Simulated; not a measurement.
# Zn2Mo2N4, a composed functional +U: a self-consistent calculation at fixed positions

Program: an electronic-structure code (development build), plane waves with its own PAW datasets. The cell is a slab in vacuum. It was generated, and needn't be a real material.

## Input

Lengths are in Å, energies in eV and positions fractional. Keys for the starting density, mixing and convergence are left out.

```yaml
crystal:
  lattice:
    - [2.95894, 0.0, 0.0]
    - [0.086924, -10.368929, 0.0]
    - [0.0, 0.0, 18.80488585]
  atoms:
    - { symbol: Zn, position: [0.599736, 0.01429, 0.54507381] }
    - { symbol: Zn, position: [0.60237, 0.511844, 0.54798981] }
    - { symbol: Mo, position: [0.096732, 0.741135, 0.50050981], spin: 2.0 }
    - { symbol: Mo, position: [0.556895, 0.239239, 0.45558351], spin: 2.0 }
    - { symbol: "N", position: [0.080881, 0.152433, 0.49849594] }
    - { symbol: "N", position: [0.64728, 0.63391, 0.45795709] }
    - { symbol: "N", position: [0.076642, 0.356119, 0.49813364] }
    - { symbol: "N", position: [0.597421, 0.862294, 0.45201019] }
kpoints:
  mp_grid: { grid: [6, 2, 1], shift: [0.5, 0.0, 0.0] }
magnetization:
  spin_polarized: true
scf:
  occupations: { method: fermi_dirac, width: 0.0218 }
hamiltonian:
  pseudopotentials: { kind: paw }
  xc: { exchange: r2scan, correlation: pbe }
  hubbard:
    projectors: all-electron-ortho-atomic
    sites: [{ species: Mo, l: d, u_eff: 1.62 }]
efield:
  axis: 3
  dipole_correction: true
  amplitude: 0.061
basis:
  ecutwfc: 500
```

## Result

- Free energy: -18111.1466 eV per cell, -2263.8933 eV per atom (its zero depends on the PAW datasets)
- Energy extrapolated to zero smearing: -18111.1452 eV per cell
- Valence electrons: 72
- k-points at the start of the run: 6
- Spin: collinear
- Total spin moment of the cell: about 2.3 μB

Electrons near each atom are the smooth valence density's integral over a sphere (radii in Å: Zn 1.40, Mo 1.40, N 1.02). The spheres may overlap, only waves up to 11 Å⁻¹ are summed, and the values aren't ionic charges. The spin moments are the program's own, from other spheres that don't overlap.

| Atom | Electrons | Spin moment, μB |
|---|---|---|
| Zn 1 | 10.99 | 0.01 |
| Zn 2 | 11.03 | -0.01 |
| Mo 3 | 12.80 | 0.77 |
| Mo 4 | 13.15 | 0.99 |
| N 5 | 5.05 | -0.26 |
| N 6 | 4.80 | -0.30 |
| N 7 | 4.77 | -0.50 |
| N 8 | 4.59 | -0.38 |

Long-wave Fourier components of the smooth valence density, as the integral over the cell of the density times exp(-iG·r), in electrons:

| h k l | d, Å | Re | Im |
|---|---|---|---|
| 0 0 1 | 18.805 | -69.1 | 0.14 |
| 0 1 0 | 10.369 | -0.16 | -0.51 |
| 0 0 2 | 9.402 | 60.9 | -0.34 |
| 0 1 1 | 9.080 | -1.37 | -0.18 |
| 0 1 -1 | 9.080 | 1.71 | 0.88 |
| 0 1 2 | 6.965 | 2.56 | 1.00 |
| 0 1 -2 | 6.965 | -2.92 | -0.85 |
| 0 0 3 | 6.268 | -49.0 | 0.64 |
| 0 1 3 | 5.364 | -3.23 | -1.74 |
| 0 1 -3 | 5.364 | 3.60 | 0.45 |
| 0 2 0 | 5.184 | -5.14 | -5.94 |
| 0 2 1 | 4.998 | 6.12 | 14.7 |
| 0 2 -1 | 4.998 | 4.59 | -3.26 |
| 0 0 4 | 4.701 | 35.4 | -1.03 |

This state isn't known to be the ground state.
